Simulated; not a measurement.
# OsMgSr2O6, PBE +U with spin-orbit coupling: a self-consistent calculation at fixed positions

Program: an electronic-structure code (development build), plane waves with its own PAW datasets. The cell is a known structure type with other elements put in, at an estimated volume. It was generated, and needn't be a real material.

## Input

Lengths are in Å, energies in eV and positions fractional. Keys for the starting density, mixing and convergence are left out.

```yaml
crystal:
  lattice:
    - [0.0, 4.00118182, 4.00118182]
    - [4.00118182, 0.0, 4.00118182]
    - [4.00118182, 4.00118182, 0.0]
  atoms:
    - { symbol: Os, position: [0.0, 0.0, 0.0] }
    - { symbol: Mg, position: [0.5, 0.5, 0.5] }
    - { symbol: Sr, position: [0.25, 0.25, 0.25] }
    - { symbol: Sr, position: [0.75, 0.75, 0.75] }
    - { symbol: O, position: [0.762422466, 0.237577534, 0.237577534] }
    - { symbol: O, position: [0.237577534, 0.762422466, 0.762422466] }
    - { symbol: O, position: [0.237577534, 0.762422466, 0.237577534] }
    - { symbol: O, position: [0.762422466, 0.237577534, 0.762422466] }
    - { symbol: O, position: [0.237577534, 0.237577534, 0.762422466] }
    - { symbol: O, position: [0.762422466, 0.762422466, 0.237577534] }
kpoints:
  mp_grid: { grid: [4, 4, 4], shift: [0.0, 0.0, 0.0] }
magnetization:
  noncollinear: true
  spin_orbit: true
scf:
  occupations: { method: fermi_dirac, width: 0.026 }
hamiltonian:
  pseudopotentials: { kind: paw_fr }
  xc: pbe
  hubbard:
    projectors: all-electron-ortho-atomic
    sites: [{ species: Os, l: d, u_eff: 2.14 }]
basis:
  ecutwfc: 420
```

## Result

- Free energy: -23836.9149 eV per cell, -2383.6915 eV per atom (its zero depends on the PAW datasets)
- Energy extrapolated to zero smearing: -23836.9084 eV per cell
- Valence electrons: 82
- k-points at the start of the run: 8
- Spin: spinor wavefunctions, with every site's spin moment under 0.01 μB

Electrons near each atom are the smooth valence density's integral over a sphere (radii in Å: Os 1.40, Mg 1.40, Sr 1.40, O 0.95). The spheres may overlap, only waves up to 11 Å⁻¹ are summed, and the values aren't ionic charges.

| Atom | Electrons |
|---|---|
| Os 1 | 16.05 |
| Mg 2 | 9.55 |
| Sr 3 | 8.00 |
| Sr 4 | 8.00 |
| O 5 | 5.73 |
| O 6 | 5.73 |
| O 7 | 5.73 |
| O 8 | 5.73 |
| O 9 | 5.73 |
| O 10 | 5.73 |

Eigenvalues of the Hubbard occupation matrices (spin and orbital together):

- Os 1 5d: 0.45 0.45 0.45 0.45 0.46 0.46 0.75 0.75 0.75 0.75

Long-wave Fourier components of the smooth valence density, as its integral over the cell times exp(-iG·r), in electrons:

| h k l | d, Å | Re | Im |
|---|---|---|---|
| 0 0 1 | 4.620 | 6.25 | 0.00 |
| 0 1 0 | 4.620 | 6.25 | 0.00 |
| 1 0 0 | 4.620 | 6.25 | 0.00 |
| 1 1 1 | 4.620 | 6.25 | 0.00 |
| 0 1 1 | 4.001 | 17.2 | 0.00 |
| 1 0 1 | 4.001 | 17.2 | 0.00 |
| 1 1 0 | 4.001 | 17.2 | 0.00 |
| 0 1 -1 | 2.829 | 15.3 | 0.00 |
| 1 0 -1 | 2.829 | 15.3 | 0.00 |
| 1 1 2 | 2.829 | 15.3 | 0.00 |
| 1 -1 0 | 2.829 | 15.3 | 0.00 |
| 1 2 1 | 2.829 | 15.3 | 0.00 |
| 2 1 1 | 2.829 | 15.3 | 0.00 |
| 0 1 2 | 2.413 | -0.12 | 0.00 |

A later search on this cell and these settings reached a state 18 meV per atom lower, so the state above isn't the ground state.
